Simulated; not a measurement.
# C2SOH5, PBE: a self-consistent calculation at fixed positions

Program: an electronic-structure code (development build), plane waves with its own PAW datasets. The system is an isolated atom, molecule or cluster in a periodic box.

## Input

Lengths are in Å, energies in eV and positions fractional. Keys for the starting density, mixing and convergence are left out.

```yaml
crystal:
  lattice:
    - [11.625037, 0.0, 0.0]
    - [0.0, 12.397173, 0.0]
    - [0.0, 0.0, 11.924104]
  atoms:
    - { symbol: C, position: [0.492087195, 0.507549595, 0.539459314], spin: 1.0 }
    - { symbol: C, position: [0.448907726, 0.394147923, 0.583906098] }
    - { symbol: S, position: [0.626998136, 0.490803097, 0.468864411] }
    - { symbol: O, position: [0.603692223, 0.589349752, 0.367709526] }
    - { symbol: H, position: [0.431541205, 0.539180054, 0.484212465] }
    - { symbol: H, position: [0.373001864, 0.405770465, 0.626464796] }
    - { symbol: H, position: [0.437288071, 0.344945047, 0.512271052] }
    - { symbol: H, position: [0.515644763, 0.36043115, 0.632290474] }
    - { symbol: H, position: [0.598192024, 0.655054953, 0.412481522] }
kpoints:
  mp_grid: { grid: [1, 1, 1], shift: [0.0, 0.0, 0.0] }
magnetization:
  spin_polarized: true
scf:
  occupations: { method: fermi_dirac }
hamiltonian:
  pseudopotentials: { kind: paw }
  xc: pbe
basis:
  ecutwfc: 420
```

## Result

- Free energy: -2048.2616 eV per cell, -227.5846 eV per atom (its zero depends on the PAW datasets)
- Energy extrapolated to zero smearing: -2048.2612 eV per cell
- Valence electrons: 25
- k-points at the start of the run: 1
- Spin: collinear
- Total spin moment of the cell: about 1.0 μB

Electrons near each atom are the smooth valence density's integral over a sphere (radii in Å: C 1.06, S 1.32, O 0.95, H 0.66). The spheres may overlap, only waves up to 11 Å⁻¹ are summed, and the values aren't ionic charges. The spin moments are the program's own, from other spheres that don't overlap.

| Atom | Electrons | Spin moment, μB |
|---|---|---|
| C 1 | 4.17 | 0.13 |
| C 2 | 4.70 | 0.00 |
| S 3 | 5.69 | 0.07 |
| O 4 | 5.81 | 0.00 |
| H 5 | 0.93 | 0.01 |
| H 6 | 0.95 | 0.00 |
| H 7 | 0.91 | 0.01 |
| H 8 | 0.92 | 0.00 |
| H 9 | 1.03 | 0.00 |

Long-wave Fourier components of the smooth valence density, as its integral over the cell times exp(-iG·r), in electrons:

| h k l | d, Å | Re | Im |
|---|---|---|---|
| 0 1 0 | 12.397 | -21.1 | -0.45 |
| 0 0 1 | 11.924 | -20.6 | -1.71 |
| 1 0 0 | 11.625 | -20.3 | 5.44 |
| 0 1 1 | 8.594 | 22.2 | 2.48 |
| 0 1 -1 | 8.594 | 12.9 | -0.77 |
| 1 1 0 | 8.480 | 13.8 | -4.21 |
| 1 -1 0 | 8.480 | 20.4 | -5.76 |
| 1 0 1 | 8.324 | 21.5 | -3.53 |
| 1 0 -1 | 8.324 | 12.1 | -4.88 |
| 1 1 1 | 6.911 | -19.6 | 3.12 |
| 1 1 -1 | 6.911 | -4.15 | 2.75 |
| 1 -1 1 | 6.911 | -16.6 | 3.29 |
| 1 -1 -1 | 6.911 | -16.6 | 6.60 |
| 0 2 0 | 6.199 | 12.0 | -0.17 |

This state isn't known to be the ground state.
